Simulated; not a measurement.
# Al4O6, r2SCAN: a self-consistent calculation at fixed positions

Program: an electronic-structure code (development build), plane waves with its own PAW datasets. The cell is strained, with displaced atoms. It was generated, and needn't be a real material.

## Input

Lengths are in Å, energies in eV and positions fractional. Keys for the starting density, mixing and convergence are left out.

```yaml
crystal:
  lattice:
    - [4.697159, -0.002481, 0.002437]
    - [-2.350728, 4.090923, 0.002586]
    - [0.003652, -2.722451, 4.294975]
  atoms:
    - { symbol: Al, position: [0.361884, 0.724119, 0.050734] }
    - { symbol: Al, position: [0.214588, 0.360952, 0.465535] }
    - { symbol: Al, position: [0.651991, 0.278077, 0.924728] }
    - { symbol: Al, position: [0.861637, 0.715448, 0.575418] }
    - { symbol: O, position: [0.526342, 0.43229, 0.702775] }
    - { symbol: O, position: [0.225154, 0.796487, 0.774167] }
    - { symbol: O, position: [0.983954, 0.235087, 0.790757] }
    - { symbol: O, position: [0.444293, 0.496755, 0.243819] }
    - { symbol: O, position: [0.791667, 0.169367, 0.248763] }
    - { symbol: O, position: [0.086174, 0.868013, 0.268428] }
kpoints:
  mp_grid: { grid: [5, 5, 4], shift: [0.5, 0.0, 0.0] }
magnetization:
  spin_polarized: false
scf:
  occupations: { method: fermi_dirac }
  lower_state_search: "off"
hamiltonian:
  pseudopotentials: { kind: paw }
  xc: r2scan
basis:
  ecutwfc: 500
```

## Result

- Free energy: -5587.4053 eV per cell, -558.7405 eV per atom (its zero depends on the PAW datasets)
- Energy extrapolated to zero smearing: -5587.4053 eV per cell
- Valence electrons: 48
- k-points at the start of the run: 51
- Spin: not polarised

Electrons near each atom are the smooth valence density's integral over a sphere (radii in Å: Al 1.40, O 0.95). The spheres may overlap, only waves up to 11 Å⁻¹ are summed, and the values aren't ionic charges.

| Atom | Electrons |
|---|---|
| Al 1 | 4.39 |
| Al 2 | 5.46 |
| Al 3 | 3.67 |
| Al 4 | 3.72 |
| O 5 | 6.04 |
| O 6 | 6.04 |
| O 7 | 6.00 |
| O 8 | 5.98 |
| O 9 | 5.91 |
| O 10 | 5.92 |

Long-wave Fourier components of the smooth valence density, as its integral over the cell times exp(-iG·r), in electrons:

| h k l | d, Å | Re | Im |
|---|---|---|---|
| 0 0 1 | 4.298 | 0.18 | -0.16 |
| 0 1 -1 | 3.896 | 0.17 | 3.01 |
| 1 -1 0 | 3.886 | 1.70 | 0.35 |
| 1 0 0 | 3.885 | 1.51 | -3.36 |
| 0 1 0 | 3.456 | -2.66 | -2.91 |
| 1 -1 1 | 3.445 | -2.62 | -0.17 |
| 1 0 -1 | 3.439 | -2.42 | -0.51 |
| 1 0 1 | 2.529 | 4.68 | -0.37 |
| 0 1 -2 | 2.529 | 1.36 | -1.57 |
| 1 -1 -1 | 2.528 | -2.24 | 4.13 |
| 1 -2 1 | 2.359 | -11.8 | 1.21 |
| 1 1 -1 | 2.357 | -6.89 | 1.35 |
| 2 -1 0 | 2.349 | -12.5 | 1.57 |
| 0 1 1 | 2.183 | 1.67 | -2.57 |

This state isn't known to be the ground state.
